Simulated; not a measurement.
# O4K2F5S2CsPb, r2SCAN: a self-consistent calculation at fixed positions

Program: an electronic-structure code (development build), plane waves with its own PAW datasets. The cell is a stack of two films. It was generated, and needn't be a real material.

## Input

Lengths are in Å, energies in eV and positions fractional. Keys for the starting density, mixing and convergence are left out.

```yaml
crystal:
  lattice:
    - [5.224306, 0.051361, 0.016031]
    - [0.046416, 4.786364, 0.000729]
    - [0.03765, 0.001894, 12.330174]
  atoms:
    - { symbol: O, position: [0.706357, 0.934102, 0.111314] }
    - { symbol: O, position: [0.211413, 0.997504, 0.469903] }
    - { symbol: O, position: [0.642732, 0.98368, 0.472306] }
    - { symbol: O, position: [0.138181, 0.936578, 0.106732] }
    - { symbol: K, position: [0.922117, 0.478209, 0.458591] }
    - { symbol: K, position: [0.421654, 0.448391, 0.124205] }
    - { symbol: F, position: [0.93073, 0.289959, 0.219006] }
    - { symbol: F, position: [0.426864, 0.635135, 0.35695] }
    - { symbol: S, position: [0.930675, 0.958715, 0.189432] }
    - { symbol: S, position: [0.419676, 0.961013, 0.386966] }
    - { symbol: Cs, position: [0.871848, 0.963728, 0.681578] }
    - { symbol: F, position: [0.866282, 0.46147, 0.860835] }
    - { symbol: F, position: [0.364497, 0.961077, 0.86295] }
    - { symbol: F, position: [0.369464, 0.457889, 0.683241] }
    - { symbol: Pb, position: [0.372096, 0.464799, 0.863152] }
kpoints:
  mp_grid: { grid: [4, 4, 2], shift: [0.0, 0.5, 0.5] }
magnetization:
  spin_polarized: true
scf:
  occupations: { method: fermi_dirac }
hamiltonian:
  pseudopotentials: { kind: paw }
  xc: r2scan
total_charge: 1
basis:
  ecutwfc: 500
```

## Result

- Free energy: -28833.0801 eV per cell, -1922.2053 eV per atom (its zero depends on the PAW datasets)
- Energy extrapolated to zero smearing: -28833.0191 eV per cell
- Valence electrons: 111
- k-points at the start of the run: 16
- Spin: collinear
- Total spin moment of the cell: about -0.1 μB

Electrons near each atom are the smooth valence density's integral over a sphere (radii in Å: O 0.95, K 1.40, F 0.96, S 1.32, Cs 1.40, Pb 1.40). The spheres may overlap, only waves up to 11 Å⁻¹ are summed, and the values aren't ionic charges. The spin moments are the program's own, from other spheres that don't overlap.

| Atom | Electrons | Spin moment, μB |
|---|---|---|
| O 1 | 5.79 | -0.13 |
| O 2 | 5.86 | 0.08 |
| O 3 | 5.76 | 0.11 |
| O 4 | 5.85 | -0.11 |
| K 5 | 7.80 | 0.00 |
| K 6 | 7.81 | 0.00 |
| F 7 | 6.81 | 0.00 |
| F 8 | 6.82 | 0.00 |
| S 9 | 7.93 | 0.01 |
| S 10 | 7.75 | 0.00 |
| Cs 11 | 6.66 | 0.00 |
| F 12 | 6.61 | 0.00 |
| F 13 | 6.64 | 0.00 |
| F 14 | 6.65 | 0.00 |
| Pb 15 | 11.68 | 0.00 |

Long-wave Fourier components of the smooth valence density, as its integral over the cell times exp(-iG·r), in electrons:

| h k l | d, Å | Re | Im |
|---|---|---|---|
| 0 0 1 | 12.330 | 1.61 | -4.25 |
| 0 0 2 | 6.165 | -3.49 | 9.07 |
| 1 0 0 | 5.223 | -7.57 | -8.62 |
| 1 0 1 | 4.820 | 3.85 | -10.3 |
| 1 0 -1 | 4.799 | -8.39 | 2.42 |
| 0 1 0 | 4.786 | -1.18 | -0.23 |
| 0 1 1 | 4.462 | -3.66 | -15.0 |
| 0 1 -1 | 4.461 | -8.50 | 7.97 |
| 0 0 3 | 4.110 | -29.8 | -14.1 |
| 1 0 2 | 3.997 | 7.44 | -11.8 |
| 1 0 -2 | 3.973 | -10.5 | 12.4 |
| 0 1 2 | 3.781 | 6.13 | -7.32 |
| 0 1 -2 | 3.780 | 12.0 | 17.6 |
| 1 1 0 | 3.563 | 8.61 | -1.28 |

This state isn't known to be the ground state.
